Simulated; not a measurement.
# Pb2N2Ca6, RPBE: a self-consistent calculation at fixed positions

Program: an electronic-structure code (development build), plane waves with its own PAW datasets. The cell is disordered. It was generated, and needn't be a real material.

## Input

Lengths are in Å, energies in eV and positions fractional. Keys for the starting density, mixing and convergence are left out.

```yaml
crystal:
  lattice:
    - [6.952176, 0.051988, 0.786834]
    - [-1.411685, 5.62881, -0.842135]
    - [1.493673, 0.134737, 6.98185]
  atoms:
    - { symbol: Pb, position: [0.637443, 0.693675, 0.980208] }
    - { symbol: Pb, position: [0.81207, 0.287272, 0.204026] }
    - { symbol: "N", position: [0.184296, 0.278266, 0.054323] }
    - { symbol: "N", position: [0.843045, 0.924798, 0.307945] }
    - { symbol: Ca, position: [0.542781, 0.148904, 0.897863] }
    - { symbol: Ca, position: [0.930126, 0.494337, 0.593276] }
    - { symbol: Ca, position: [0.130849, 0.731137, 0.038957] }
    - { symbol: Ca, position: [0.016399, 0.059717, 0.772315] }
    - { symbol: Ca, position: [0.366327, 0.859905, 0.392909] }
    - { symbol: Ca, position: [0.446738, 0.440579, 0.594484] }
kpoints:
  mp_grid: { grid: [3, 3, 3], shift: [0.5, 0.0, 0.5] }
magnetization:
  spin_polarized: false
scf:
  occupations: { method: gaussian, width: 0.0184 }
  lower_state_search: "off"
hamiltonian:
  pseudopotentials: { kind: paw }
  xc: rpbe
basis:
  ecutwfc: 420
```

## Result

- Free energy: -35536.5278 eV per cell, -3553.6528 eV per atom (its zero depends on the PAW datasets)
- Energy extrapolated to zero smearing: -35536.5276 eV per cell
- Valence electrons: 98
- k-points at the start of the run: 14
- Spin: not polarised

Electrons near each atom are the smooth valence density's integral over a sphere (radii in Å: Pb 1.40, N 1.02, Ca 1.40). The spheres may overlap, only waves up to 11 Å⁻¹ are summed, and the values aren't ionic charges.

| Atom | Electrons |
|---|---|
| Pb 1 | 12.18 |
| Pb 2 | 12.09 |
| N 3 | 4.44 |
| N 4 | 4.37 |
| Ca 5 | 8.52 |
| Ca 6 | 8.52 |
| Ca 7 | 8.43 |
| Ca 8 | 8.55 |
| Ca 9 | 8.44 |
| Ca 10 | 8.45 |

Long-wave Fourier components of the smooth valence density, as its integral over the cell times exp(-iG·r), in electrons:

| h k l | d, Å | Re | Im |
|---|---|---|---|
| 0 0 1 | 6.735 | 13.9 | -0.35 |
| 1 0 0 | 6.490 | 1.31 | 9.60 |
| 0 1 0 | 5.651 | -2.46 | -1.22 |
| 1 0 1 | 5.539 | 4.51 | 3.14 |
| 1 -1 0 | 4.780 | -4.49 | -0.04 |
| 1 -1 1 | 4.600 | 10.5 | 16.6 |
| 0 1 -1 | 4.564 | 2.72 | 4.74 |
| 0 1 1 | 4.127 | 7.50 | -0.84 |
| 1 0 -1 | 4.118 | -5.16 | 7.67 |
| 1 1 0 | 3.882 | 7.39 | -7.61 |
| 1 1 1 | 3.523 | -7.67 | -2.56 |
| 1 -1 -1 | 3.443 | -0.89 | -12.8 |
| 1 0 2 | 3.419 | -13.6 | -21.2 |
| 0 0 2 | 3.368 | 8.51 | -3.03 |

This state isn't known to be the ground state.
